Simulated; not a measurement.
# Sc6Sb2Fe, HSE06: a self-consistent calculation at fixed positions

Program: an electronic-structure code (development build), plane waves with its own PAW datasets. The cell is strained, with displaced atoms. It was generated, and needn't be a real material.

## Input

Lengths are in Å, energies in eV and positions fractional. Keys for the starting density, mixing and convergence are left out.

```yaml
crystal:
  lattice:
    - [3.898295, 6.476569, -0.006681]
    - [-3.783325, 6.410191, -0.130636]
    - [0.064322, -0.041139, 3.977574]
  atoms:
    - { symbol: Sc, position: [0.216448, 0.791804, 0.070481] }
    - { symbol: Sc, position: [0.746733, 0.014866, 0.011519] }
    - { symbol: Sc, position: [0.000873, 0.248359, 0.00802] }
    - { symbol: Sb, position: [0.306703, 0.383458, 0.999612] }
    - { symbol: Sb, position: [0.709898, 0.650532, 0.985733] }
    - { symbol: Sc, position: [0.593546, 0.406929, 0.485377] }
    - { symbol: Sc, position: [0.39181, 0.987226, 0.426473] }
    - { symbol: Sc, position: [0.005864, 0.570583, 0.441419] }
    - { symbol: Fe, position: [0.983892, 0.00544, 0.530779] }
kpoints:
  mp_grid: { grid: [2, 2, 3], shift: [0, 0, 0] }
magnetization:
  spin_polarized: false
scf:
  occupations: { method: fermi_dirac }
hamiltonian:
  pseudopotentials: { kind: paw }
  xc: hse06
basis:
  ecutwfc: 420
```

## Result

The hybrid ran on the mesh above. Its free energy and density were then corrected to a 3×3×5 mesh, by adding the change that a PBE run showed between the two meshes.

- Free energy: -30274.3314 eV per cell, -3363.8146 eV per atom (its zero depends on the PAW datasets)
- Valence electrons: 112
- k-points at the start of the run: 8
- Spin: not polarised

Electrons near each atom are the smooth valence density's integral over a sphere (radii in Å: Sc 1.40, Sb 1.40, Fe 1.40). The spheres may overlap, only waves up to 11 Å⁻¹ are summed, and the values aren't ionic charges.

| Atom | Electrons |
|---|---|
| Sc 1 | 9.64 |
| Sc 2 | 9.52 |
| Sc 3 | 9.62 |
| Sb 4 | 13.41 |
| Sb 5 | 13.42 |
| Sc 6 | 9.37 |
| Sc 7 | 9.37 |
| Sc 8 | 9.59 |
| Fe 9 | 15.74 |

Long-wave Fourier components of the smooth valence density, as its integral over the cell times exp(-iG·r), in electrons:

| h k l | d, Å | Re | Im |
|---|---|---|---|
| 1 0 0 | 6.648 | 12.6 | 0.99 |
| 0 1 0 | 6.543 | 2.41 | -0.24 |
| 1 1 0 | 6.441 | 6.09 | 0.41 |
| 0 0 1 | 3.975 | 9.31 | -7.68 |
| 1 -1 0 | 3.839 | 14.6 | 0.24 |
| 2 1 0 | 3.777 | 14.8 | -1.44 |
| 1 2 0 | 3.719 | 22.2 | -6.20 |
| 0 1 -1 | 3.457 | -14.1 | 0.48 |
| 1 0 1 | 3.438 | -11.0 | 1.60 |
| 1 1 -1 | 3.416 | -11.4 | -0.93 |
| 1 0 -1 | 3.386 | -0.60 | -1.45 |
| 1 1 1 | 3.351 | -12.2 | 4.25 |
| 0 1 1 | 3.341 | -8.26 | 1.08 |
| 2 0 0 | 3.324 | 0.55 | 0.84 |

This state isn't known to be the ground state.
